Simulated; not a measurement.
# As2In2O8, a composed functional: a self-consistent calculation at fixed positions

Program: an electronic-structure code (development build), plane waves with its own PAW datasets. The cell is a known structure type with other elements put in, at an estimated volume. It was generated, and needn't be a real material.

## Input

Lengths are in Å, energies in eV and positions fractional. Keys for the starting density, mixing and convergence are left out.

```yaml
crystal:
  lattice:
    - [4.694134, 0.0, 0.0]
    - [0.0, 6.780742, 0.0]
    - [-0.321765, 0.0, 5.186479]
  atoms:
    - { symbol: As, position: [0.7172, 0.25, 0.1101] }
    - { symbol: As, position: [0.2828, 0.75, 0.8899] }
    - { symbol: In, position: [0.2067, 0.25, 0.6782] }
    - { symbol: In, position: [0.7933, 0.75, 0.3218] }
    - { symbol: O, position: [0.8348, 0.25, 0.819] }
    - { symbol: O, position: [0.1652, 0.75, 0.181] }
    - { symbol: O, position: [0.3699, 0.25, 0.0375] }
    - { symbol: O, position: [0.6301, 0.75, 0.9625] }
    - { symbol: O, position: [0.8069, 0.0625, 0.2847] }
    - { symbol: O, position: [0.1931, 0.5625, 0.7153] }
    - { symbol: O, position: [0.1931, 0.9375, 0.7153] }
    - { symbol: O, position: [0.8069, 0.4375, 0.2847] }
kpoints:
  mp_grid: { grid: [4, 3, 4], shift: [0.5, 0.5, 0.5] }
magnetization:
  spin_polarized: false
scf:
  occupations: { method: cold, width: 0.1018 }
  lower_state_search: "off"
hamiltonian:
  pseudopotentials: { kind: paw }
  xc:
    exchange: { pbe: { weight: 1.0, kappa: 0.537, mu: 0.2381 } }
    correlation: pbe
basis:
  ecutwfc: 420
```

## Result

- Free energy: -25454.9988 eV per cell, -2121.2499 eV per atom (its zero depends on the PAW datasets)
- Energy extrapolated to zero smearing: -25454.9988 eV per cell
- Valence electrons: 104
- k-points at the start of the run: 16
- Spin: not polarised

Electrons near each atom are the smooth valence density's integral over a sphere (radii in Å: As 1.40, In 1.40, O 0.95). The spheres may overlap, only waves up to 11 Å⁻¹ are summed, and the values aren't ionic charges.

| Atom | Electrons |
|---|---|
| As 1 | 17.84 |
| As 2 | 17.84 |
| In 3 | 11.71 |
| In 4 | 11.71 |
| O 5 | 5.91 |
| O 6 | 5.91 |
| O 7 | 5.88 |
| O 8 | 5.88 |
| O 9 | 5.88 |
| O 10 | 5.88 |
| O 11 | 5.88 |
| O 12 | 5.88 |

Long-wave Fourier components of the smooth valence density, as its integral over the cell times exp(-iG·r), in electrons:

| h k l | d, Å | Re | Im |
|---|---|---|---|
| 0 0 1 | 5.186 | 21.1 | 0.00 |
| 1 0 0 | 4.685 | 6.09 | 0.00 |
| 0 1 1 | 4.120 | 1.24 | 0.00 |
| 0 1 -1 | 4.120 | -1.24 | 0.00 |
| 1 1 0 | 3.854 | 13.5 | 0.00 |
| 1 -1 0 | 3.854 | -13.5 | 0.00 |
| 1 0 -1 | 3.589 | -48.3 | 0.00 |
| 0 2 0 | 3.390 | -42.7 | 0.00 |
| 1 0 1 | 3.374 | 24.5 | 0.00 |
| 1 1 -1 | 3.172 | 7.13 | 0.00 |
| 1 -1 -1 | 3.172 | -7.13 | 0.00 |
| 1 1 1 | 3.021 | 25.8 | 0.00 |
| 1 -1 1 | 3.021 | -25.8 | 0.00 |
| 0 2 1 | 2.838 | -23.2 | 0.00 |

This state isn't known to be the ground state.
